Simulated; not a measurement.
# Bi4Zn4, r2SCAN with spin-orbit coupling: a self-consistent calculation at fixed positions

Program: an electronic-structure code (development build), plane waves with its own PAW datasets. The cell is strained, with displaced atoms. It was generated, and needn't be a real material.

## Input

Lengths are in Å, energies in eV and positions fractional. Keys for the starting density, mixing and convergence are left out.

```yaml
crystal:
  lattice:
    - [7.04367, 3.975992, 0.161053]
    - [-2.344617, 3.970323, -0.069883]
    - [2.535673, 3.950542, 7.467478]
  atoms:
    - { symbol: Bi, position: [0.476888, 0.820159, 0.390421] }
    - { symbol: Bi, position: [0.987189, 0.284596, 0.400043] }
    - { symbol: Bi, position: [0.39889, 0.0692, 0.881702] }
    - { symbol: Bi, position: [0.889947, 0.586803, 0.878994] }
    - { symbol: Zn, position: [0.15935, 0.504575, 0.010524] }
    - { symbol: Zn, position: [0.627395, 0.984091, 0.012351] }
    - { symbol: Zn, position: [0.082086, 0.752218, 0.503973] }
    - { symbol: Zn, position: [0.576532, 0.217237, 0.502578] }
kpoints:
  mp_grid: { grid: [3, 4, 3], shift: [0.0, 0.5, 0.5] }
magnetization:
  noncollinear: true
  spin_orbit: true
scf:
  occupations: { method: gaussian, width: 0.0153 }
hamiltonian:
  pseudopotentials: { kind: paw_fr }
  xc: r2scan
basis:
  ecutwfc: 500
```

## Result

- Free energy: -62801.0170 eV per cell, -7850.1271 eV per atom (its zero depends on the PAW datasets)
- Energy extrapolated to zero smearing: -62801.0165 eV per cell
- Valence electrons: 108
- k-points at the start of the run: 18
- Spin: spinor wavefunctions, with every site's spin moment under 0.01 μB

Electrons near each atom are the smooth valence density's integral over a sphere (radii in Å: Bi 1.40, Zn 1.40). The spheres may overlap, only waves up to 11 Å⁻¹ are summed, and the values aren't ionic charges.

| Atom | Electrons |
|---|---|
| Bi 1 | 12.92 |
| Bi 2 | 12.89 |
| Bi 3 | 12.91 |
| Bi 4 | 12.85 |
| Zn 5 | 10.99 |
| Zn 6 | 11.09 |
| Zn 7 | 11.14 |
| Zn 8 | 11.09 |

Long-wave Fourier components of the smooth valence density, as its integral over the cell times exp(-iG·r), in electrons:

| h k l | d, Å | Re | Im |
|---|---|---|---|
| 0 0 1 | 7.415 | -1.67 | 0.75 |
| 1 0 1 | 7.218 | -3.60 | 0.57 |
| 1 0 0 | 6.981 | -2.28 | -1.98 |
| 0 1 0 | 4.439 | 5.01 | 1.79 |
| 0 1 1 | 4.364 | -4.11 | 1.38 |
| 1 0 2 | 4.293 | -0.59 | -2.16 |
| 1 0 -1 | 4.144 | -1.38 | -0.71 |
| 2 0 1 | 4.041 | -38.7 | 0.43 |
| 1 -1 0 | 4.036 | -39.1 | -0.73 |
| 1 1 1 | 3.972 | -39.8 | 0.02 |
| 0 0 2 | 3.708 | 43.2 | 34.4 |
| 1 -1 1 | 3.615 | 23.5 | 4.41 |
| 2 0 2 | 3.609 | -14.6 | -8.19 |
| 1 1 0 | 3.510 | -26.6 | 9.18 |

This state isn't known to be the ground state.
